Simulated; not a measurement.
# Pt8P2Cd2Zr4, PBE: a self-consistent calculation at fixed positions

Program: an electronic-structure code (development build), plane waves with its own PAW datasets. The cell is a stack of two films. It was generated, and needn't be a real material.

## Input

Lengths are in Å, energies in eV and positions fractional. Keys for the starting density, mixing and convergence are left out.

```yaml
crystal:
  lattice:
    - [6.055361, -0.089168, -0.004443]
    - [0.046363, -3.134751, -0.018738]
    - [-0.011476, 0.09308, 15.938223]
  atoms:
    - { symbol: Pt, position: [0.60379, 0.752563, 0.051659] }
    - { symbol: Pt, position: [0.60707, 0.733839, 0.274252] }
    - { symbol: Pt, position: [0.173604, 0.751352, 0.055686] }
    - { symbol: Pt, position: [0.168113, 0.765257, 0.277032] }
    - { symbol: P, position: [0.417971, 0.308445, 0.167677] }
    - { symbol: P, position: [0.39164, 0.315741, 0.384114] }
    - { symbol: Cd, position: [0.867031, 0.260762, 0.16812] }
    - { symbol: Cd, position: [0.870336, 0.263359, 0.36834] }
    - { symbol: Pt, position: [0.557528, 0.508736, 0.535435] }
    - { symbol: Pt, position: [0.069172, 0.521652, 0.653722] }
    - { symbol: Pt, position: [0.582674, 0.537358, 0.777138] }
    - { symbol: Pt, position: [0.054139, 0.509399, 0.892462] }
    - { symbol: Zr, position: [0.072672, 0.960137, 0.51827] }
    - { symbol: Zr, position: [0.56048, 0.031396, 0.66293] }
    - { symbol: Zr, position: [0.064769, 0.001558, 0.775944] }
    - { symbol: Zr, position: [0.575548, 0.02559, 0.898045] }
kpoints:
  mp_grid: { grid: [3, 6, 2], shift: [0.5, 0.5, 0.5] }
magnetization:
  spin_polarized: false
scf:
  occupations: { method: fermi_dirac }
  lower_state_search: "off"
hamiltonian:
  pseudopotentials: { kind: paw }
  xc: pbe
basis:
  ecutwfc: 420
```

## Result

- Free energy: -134940.8963 eV per cell, -8433.8060 eV per atom (its zero depends on the PAW datasets)
- Energy extrapolated to zero smearing: -134940.7209 eV per cell
- Valence electrons: 242
- k-points at the start of the run: 18
- Spin: not polarised

Electrons near each atom are the smooth valence density's integral over a sphere (radii in Å: Pt 1.40, P 1.39, Cd 1.40, Zr 1.40). The spheres may overlap, only waves up to 11 Å⁻¹ are summed, and the values aren't ionic charges.

| Atom | Electrons |
|---|---|
| Pt 1 | 16.96 |
| Pt 2 | 17.16 |
| Pt 3 | 16.78 |
| Pt 4 | 16.95 |
| P 5 | 4.51 |
| P 6 | 4.34 |
| Cd 7 | 18.84 |
| Cd 8 | 18.94 |
| Pt 9 | 16.97 |
| Pt 10 | 17.25 |
| Pt 11 | 17.52 |
| Pt 12 | 17.10 |
| Zr 13 | 9.99 |
| Zr 14 | 10.50 |
| Zr 15 | 10.57 |
| Zr 16 | 10.21 |

Long-wave Fourier components of the smooth valence density, as its integral over the cell times exp(-iG·r), in electrons:

| h k l | d, Å | Re | Im |
|---|---|---|---|
| 0 0 1 | 15.937 | 5.93 | -8.94 |
| 0 0 2 | 7.969 | -22.9 | -6.29 |
| 1 0 0 | 6.053 | 8.88 | 15.1 |
| 1 0 -1 | 5.661 | -10.7 | 3.55 |
| 1 0 1 | 5.657 | 10.5 | -11.1 |
| 0 0 3 | 5.312 | 6.80 | 5.85 |
| 1 0 -2 | 4.823 | -1.93 | -15.0 |
| 1 0 2 | 4.817 | -10.4 | -1.55 |
| 1 0 -3 | 3.995 | -5.71 | -10.6 |
| 1 0 3 | 3.990 | 9.32 | -8.92 |
| 0 0 4 | 3.984 | -0.80 | -29.9 |
| 1 0 -4 | 3.330 | -24.3 | -31.9 |
| 1 0 4 | 3.326 | -37.8 | 13.3 |
| 0 0 5 | 3.188 | -19.3 | -7.34 |

This state isn't known to be the ground state.
